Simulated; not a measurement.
# Ge2PrS2, BLYP: a self-consistent calculation at fixed positions

Program: an electronic-structure code (development build), plane waves with its own PAW datasets. The cell is a known structure type with other elements put in, then strained and with its atoms displaced. It was generated, and needn't be a real material.

## Input

Lengths are in Å, energies in eV and positions fractional. Keys for the starting density, mixing and convergence are left out.

```yaml
crystal:
  lattice:
    - [-0.004942, 4.194943, -0.004253]
    - [4.251704, -0.004942, -0.006072]
    - [2.131024, 2.100354, -5.388127]
  atoms:
    - { symbol: Ge, position: [0.39033, 0.359376, 0.252543] }
    - { symbol: Ge, position: [0.64071, 0.63464, 0.74523] }
    - { symbol: Pr, position: [0.996659, 0.98357, 0.012858] }
    - { symbol: S, position: [0.735356, 0.267084, 0.521884] }
    - { symbol: S, position: [0.255812, 0.775819, 0.491136] }
kpoints:
  mp_grid: { grid: [5, 5, 4], shift: [0.5, 0.0, 0.0] }
magnetization:
  spin_polarized: false
scf:
  occupations: { method: fermi_dirac }
  lower_state_search: "off"
hamiltonian:
  pseudopotentials: { kind: paw }
  xc: blyp
basis:
  ecutwfc: 420
```

## Result

- Free energy: -17376.6320 eV per cell, -3475.3264 eV per atom (its zero depends on the PAW datasets)
- Energy extrapolated to zero smearing: -17376.3878 eV per cell
- Valence electrons: 53
- k-points at the start of the run: 51
- Spin: not polarised

Electrons near each atom are the smooth valence density's integral over a sphere (radii in Å: Ge 1.40, Pr 1.40, S 1.32). The spheres may overlap, only waves up to 11 Å⁻¹ are summed, and the values aren't ionic charges.

| Atom | Electrons |
|---|---|
| Ge 1 | 13.05 |
| Ge 2 | 13.06 |
| Pr 3 | 10.40 |
| S 4 | 5.51 |
| S 5 | 5.51 |

Long-wave Fourier components of the smooth valence density, as its integral over the cell times exp(-iG·r), in electrons:

| h k l | d, Å | Re | Im |
|---|---|---|---|
| 0 0 1 | 5.383 | -0.18 | -0.42 |
| 0 1 1 | 3.958 | -8.34 | -0.31 |
| 0 1 0 | 3.951 | -6.55 | 0.50 |
| 1 0 1 | 3.911 | -7.84 | 0.93 |
| 1 0 0 | 3.906 | -8.38 | 1.66 |
| 1 -1 0 | 2.990 | 19.4 | -3.57 |
| 1 1 1 | 2.983 | 19.5 | -0.34 |
| 0 1 2 | 2.746 | 16.6 | 0.25 |
| 0 1 -1 | 2.739 | 18.4 | 1.08 |
| 1 0 2 | 2.730 | 18.8 | -1.82 |
| 1 0 -1 | 2.724 | 18.7 | -0.79 |
| 0 0 2 | 2.692 | -8.99 | -1.42 |
| 1 -1 -1 | 2.614 | 9.51 | 0.70 |
| 1 -1 1 | 2.613 | 6.78 | -0.03 |

This state isn't known to be the ground state.
